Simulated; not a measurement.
# TiCo2Sn, a composed functional: a self-consistent calculation at fixed positions

Program: an electronic-structure code (development build), plane waves with its own PAW datasets. The cell matches entry 1528078 of the Crystallography Open Database, at 0.993 times its volume per atom.

## Input

Lengths are in Å, energies in eV and positions fractional. Keys for the starting density, mixing and convergence are left out.

```yaml
crystal:
  lattice:
    - [0.0, 3.02659937, 3.02659937]
    - [3.02659937, 0.0, 3.02659937]
    - [3.02659937, 3.02659937, 0.0]
  atoms:
    - { symbol: Ti, position: [0.5, 0.5, 0.5], spin: 1.0 }
    - { symbol: Co, position: [0.75, 0.75, 0.75], spin: -3.0 }
    - { symbol: Sn, position: [0.0, 0.0, 0.0] }
    - { symbol: Co, position: [0.25, 0.25, 0.25], spin: 3.0 }
kpoints:
  mp_grid: { grid: [5, 5, 5], shift: [0, 0, 0] }
magnetization:
  spin_polarized: true
scf:
  occupations: { method: fermi_dirac, width: 0.0531 }
hamiltonian:
  pseudopotentials: { kind: paw }
  xc: { preset: r2scan0, exx: 0.059 }
basis:
  ecutwfc: 500
```

## Result

- Free energy: -18805.9056 eV per cell, -4701.4764 eV per atom (its zero depends on the PAW datasets)
- Energy extrapolated to zero smearing: -18805.9037 eV per cell
- Valence electrons: 60
- k-points at the start of the run: 10
- Spin: collinear
- Total spin moment of the cell: about 2.0 μB

Electrons near each atom are the smooth valence density's integral over a sphere (radii in Å: Ti 1.40, Co 1.39, Sn 1.40). The spheres may overlap, only waves up to 11 Å⁻¹ are summed, and the values aren't ionic charges. The spin moments are the program's own, from other spheres that don't overlap.

| Atom | Electrons | Spin moment, μB |
|---|---|---|
| Ti 1 | 11.10 | -0.33 |
| Co 2 | 16.88 | 1.34 |
| Sn 3 | 12.72 | 0.00 |
| Co 4 | 16.88 | 1.34 |

Long-wave Fourier components of the smooth valence density, as its integral over the cell times exp(-iG·r), in electrons:

| h k l | d, Å | Re | Im |
|---|---|---|---|
| 0 0 1 | 3.495 | 1.09 | 0.00 |
| 0 1 0 | 3.495 | 1.09 | 0.00 |
| 1 0 0 | 3.495 | 1.09 | 0.00 |
| 1 1 1 | 3.495 | 1.09 | 0.00 |
| 0 1 1 | 3.027 | -9.87 | 0.00 |
| 1 0 1 | 3.027 | -9.87 | 0.00 |
| 1 1 0 | 3.027 | -9.87 | 0.00 |
| 1 2 1 | 2.140 | 31.1 | 0.00 |
| 2 1 1 | 2.140 | 31.1 | 0.00 |
| 0 1 -1 | 2.140 | 31.1 | 0.00 |
| 1 0 -1 | 2.140 | 31.1 | 0.00 |
| 1 1 2 | 2.140 | 31.1 | 0.00 |
| 1 -1 0 | 2.140 | 31.1 | 0.00 |
| 1 1 -1 | 1.825 | 0.39 | 0.00 |

This state isn't known to be the ground state.
